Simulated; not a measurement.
# Mn2Sb2Se4Br2, a composed functional: a self-consistent calculation at fixed positions

Program: an electronic-structure code (development build), plane waves with its own PAW datasets. The cell is a known structure type with other elements put in, at an estimated volume. It was generated, and needn't be a real material.

## Input

Lengths are in Å, energies in eV and positions fractional. Keys for the starting density, mixing and convergence are left out.

```yaml
crystal:
  lattice:
    - [0.0, 3.922065, 0.0]
    - [6.451561, -1.961032, 0.0]
    - [0.170371, 0.0, -9.760644]
  atoms:
    - { symbol: Mn, position: [0.0, 0.0, 0.5] }
    - { symbol: Sb, position: [0.291, 0.582, 0.8094] }
    - { symbol: Sb, position: [0.709, 0.418, 0.1906] }
    - { symbol: Se, position: [0.924, 0.848, 0.757] }
    - { symbol: Se, position: [0.076, 0.152, 0.243] }
    - { symbol: Br, position: [0.366, 0.732, 0.4299] }
    - { symbol: Br, position: [0.634, 0.268, 0.5701] }
    - { symbol: Se, position: [0.36, 0.72, 0.04884] }
    - { symbol: Se, position: [0.64, 0.28, 0.95116] }
    - { symbol: Mn, position: [0.0, 0.0, 0.0] }
kpoints:
  mp_grid: { grid: [5, 3, 2], shift: [0.0, 0.0, 0.5] }
magnetization:
  spin_polarized: false
scf:
  occupations: { method: methfessel_paxton, width: 0.0268 }
  lower_state_search: "off"
hamiltonian:
  pseudopotentials: { kind: paw }
  xc:
    exchange: { pbe: { weight: 1.0, kappa: 0.484, mu: 0.2038 } }
    correlation: pbe
basis:
  ecutwfc: 420
```

## Result

- Free energy: -48055.2324 eV per cell, -4805.5232 eV per atom (its zero depends on the PAW datasets)
- Energy extrapolated to zero smearing: -48055.2314 eV per cell
- Valence electrons: 138
- k-points at the start of the run: 15
- Spin: not polarised

Electrons near each atom are the smooth valence density's integral over a sphere (radii in Å: Mn 1.40, Sb 1.40, Se 1.40, Br 1.40). The spheres may overlap, only waves up to 11 Å⁻¹ are summed, and the values aren't ionic charges.

| Atom | Electrons |
|---|---|
| Mn 1 | 14.01 |
| Sb 2 | 13.05 |
| Sb 3 | 13.05 |
| Se 4 | 15.03 |
| Se 5 | 15.03 |
| Br 6 | 6.00 |
| Br 7 | 6.00 |
| Se 8 | 15.03 |
| Se 9 | 15.03 |
| Mn 10 | 14.20 |

Long-wave Fourier components of the smooth valence density, as its integral over the cell times exp(-iG·r), in electrons:

| h k l | d, Å | Re | Im |
|---|---|---|---|
| 0 0 1 | 9.761 | 29.1 | 0.00 |
| 0 1 0 | 6.451 | 14.8 | 0.00 |
| 0 1 1 | 5.425 | -32.1 | 0.00 |
| 0 1 -1 | 5.339 | 10.2 | 0.00 |
| 0 0 2 | 4.880 | 9.88 | 0.00 |
| 0 1 2 | 3.925 | 17.3 | 0.00 |
| 0 1 -2 | 3.860 | 19.2 | 0.00 |
| 1 -1 0 | 3.752 | 19.0 | 0.00 |
| 1 0 0 | 3.752 | 19.0 | 0.00 |
| 1 0 1 | 3.509 | -11.8 | 0.00 |
| 1 -1 -1 | 3.509 | -11.8 | 0.00 |
| 1 -1 1 | 3.497 | -9.93 | 0.00 |
| 1 0 -1 | 3.497 | -9.93 | 0.00 |
| 0 0 3 | 3.253 | -7.60 | 0.00 |

This state isn't known to be the ground state.
